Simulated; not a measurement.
# Cu2Ge2Mg2, a composed functional: a self-consistent calculation at fixed positions

Program: an electronic-structure code (development build), plane waves with its own PAW datasets. The cell is a known structure type with other elements put in, then strained and with its atoms displaced. It was generated, and needn't be a real material.

## Input

Lengths are in Å, energies in eV and positions fractional. Keys for the starting density, mixing and convergence are left out.

```yaml
crystal:
  lattice:
    - [3.856223, -0.001608, 0.000599]
    - [-0.001608, 3.889009, 0.014159]
    - [0.000944, 0.022298, 6.104843]
  atoms:
    - { symbol: Cu, position: [0.048744, 0.027866, 0.990396] }
    - { symbol: Cu, position: [0.440528, 0.500511, 0.022169] }
    - { symbol: Ge, position: [0.479946, 0.008019, 0.613673] }
    - { symbol: Ge, position: [0.021618, 0.470076, 0.365144] }
    - { symbol: Mg, position: [0.535915, 0.941592, 0.268758] }
    - { symbol: Mg, position: [0.945066, 0.472375, 0.760341] }
kpoints:
  mp_grid: { grid: [5, 5, 3], shift: [0.0, 0.0, 0.0] }
magnetization:
  spin_polarized: false
scf:
  occupations: { method: tetrahedron }
  lower_state_search: "off"
hamiltonian:
  pseudopotentials: { kind: paw }
  xc: { exchange: { b88: 0.26, slater: 0.74 }, correlation: pbe }
basis:
  ecutwfc: 420
```

## Result

- Free energy: -25325.5321 eV per cell, -4220.9220 eV per atom (its zero depends on the PAW datasets)
- Valence electrons: 86
- k-points at the start of the run: 38
- Spin: not polarised

Electrons near each atom are the smooth valence density's integral over a sphere (radii in Å: Cu 1.40, Ge 1.40, Mg 1.40). The spheres may overlap, only waves up to 11 Å⁻¹ are summed, and the values aren't ionic charges.

| Atom | Electrons |
|---|---|
| Cu 1 | 18.71 |
| Cu 2 | 18.73 |
| Ge 3 | 12.98 |
| Ge 4 | 12.96 |
| Mg 5 | 9.67 |
| Mg 6 | 9.47 |

Long-wave Fourier components of the smooth valence density, as its integral over the cell times exp(-iG·r), in electrons:

| h k l | d, Å | Re | Im |
|---|---|---|---|
| 0 0 1 | 6.105 | 16.8 | -2.54 |
| 0 1 0 | 3.889 | -0.46 | -3.88 |
| 1 0 0 | 3.856 | 0.07 | -9.11 |
| 0 1 1 | 3.291 | 0.56 | 1.64 |
| 0 1 -1 | 3.269 | -5.48 | -4.33 |
| 1 0 1 | 3.261 | 1.17 | -5.36 |
| 1 0 -1 | 3.260 | 4.25 | -11.0 |
| 0 0 2 | 3.052 | 14.8 | 0.40 |
| 1 -1 0 | 2.739 | -3.28 | 7.28 |
| 1 1 0 | 2.737 | -5.58 | -6.92 |
| 1 -1 -1 | 2.504 | 28.8 | 3.32 |
| 1 1 1 | 2.503 | 39.8 | -0.12 |
| 1 -1 1 | 2.495 | 45.6 | 0.57 |
| 1 1 -1 | 2.493 | 32.9 | -1.28 |

This state isn't known to be the ground state.
